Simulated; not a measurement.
# NiCa2N2, a composed functional: a self-consistent calculation at fixed positions

Program: an electronic-structure code (development build), plane waves with its own PAW datasets. The cell is a slab in vacuum. It was generated, and needn't be a real material.

## Input

Lengths are in Å, energies in eV and positions fractional. Keys for the starting density, mixing and convergence are left out.

```yaml
crystal:
  lattice:
    - [3.635814, 0.0, 0.0]
    - [1.813938, -6.437097, 0.0]
    - [0.0, 0.0, 19.94389453]
  atoms:
    - { symbol: Ni, position: [0.975324, 0.013814, 0.4261956] }
    - { symbol: Ca, position: [0.313879, 0.369614, 0.48844237] }
    - { symbol: Ca, position: [0.612869, 0.803454, 0.53467229] }
    - { symbol: "N", position: [0.115393, 0.743702, 0.44967164] }
    - { symbol: "N", position: [0.772707, 0.429508, 0.57380441] }
kpoints:
  mp_grid: { grid: [5, 3, 1], shift: [0.5, 0.0, 0.0] }
magnetization:
  spin_polarized: false
scf:
  occupations: { method: gaussian, width: 0.1487 }
  lower_state_search: "off"
hamiltonian:
  pseudopotentials: { kind: paw }
  xc: { exchange: { slater: 0.14, rpw86: 0.86 }, correlation: pbe }
efield:
  axis: 3
  dipole_correction: true
basis:
  ecutwfc: 420
```

## Result

- Free energy: -10265.0030 eV per cell, -2053.0006 eV per atom (its zero depends on the PAW datasets)
- Energy extrapolated to zero smearing: -10264.9263 eV per cell
- Valence electrons: 48
- k-points at the start of the run: 8
- Spin: not polarised

Electrons near each atom are the smooth valence density's integral over a sphere (radii in Å: Ni 1.38, Ca 1.40, N 1.02). The spheres may overlap, only waves up to 11 Å⁻¹ are summed, and the values aren't ionic charges.

| Atom | Electrons |
|---|---|
| Ni 1 | 17.53 |
| Ca 2 | 8.47 |
| Ca 3 | 8.46 |
| N 4 | 4.63 |
| N 5 | 4.38 |

Long-wave Fourier components of the smooth valence density, as its integral over the cell times exp(-iG·r), in electrons:

| h k l | d, Å | Re | Im |
|---|---|---|---|
| 0 0 1 | 19.944 | -44.5 | -5.89 |
| 0 0 2 | 9.972 | 34.9 | 10.4 |
| 0 0 3 | 6.648 | -21.7 | -12.4 |
| 0 1 0 | 6.437 | 9.05 | 3.01 |
| 0 1 1 | 6.126 | -7.91 | -11.4 |
| 0 1 -1 | 6.126 | -7.56 | 5.50 |
| 0 1 2 | 5.408 | 4.66 | 17.3 |
| 0 1 -2 | 5.408 | 3.61 | -11.9 |
| 0 0 4 | 4.986 | 8.10 | 11.8 |
| 0 1 3 | 4.625 | -0.27 | -19.1 |
| 0 1 -3 | 4.625 | 1.99 | 14.7 |
| 0 0 5 | 3.989 | 3.20 | -8.63 |
| 0 1 4 | 3.942 | -4.09 | 16.4 |
| 0 1 -4 | 3.942 | -8.01 | -13.5 |

This state isn't known to be the ground state.
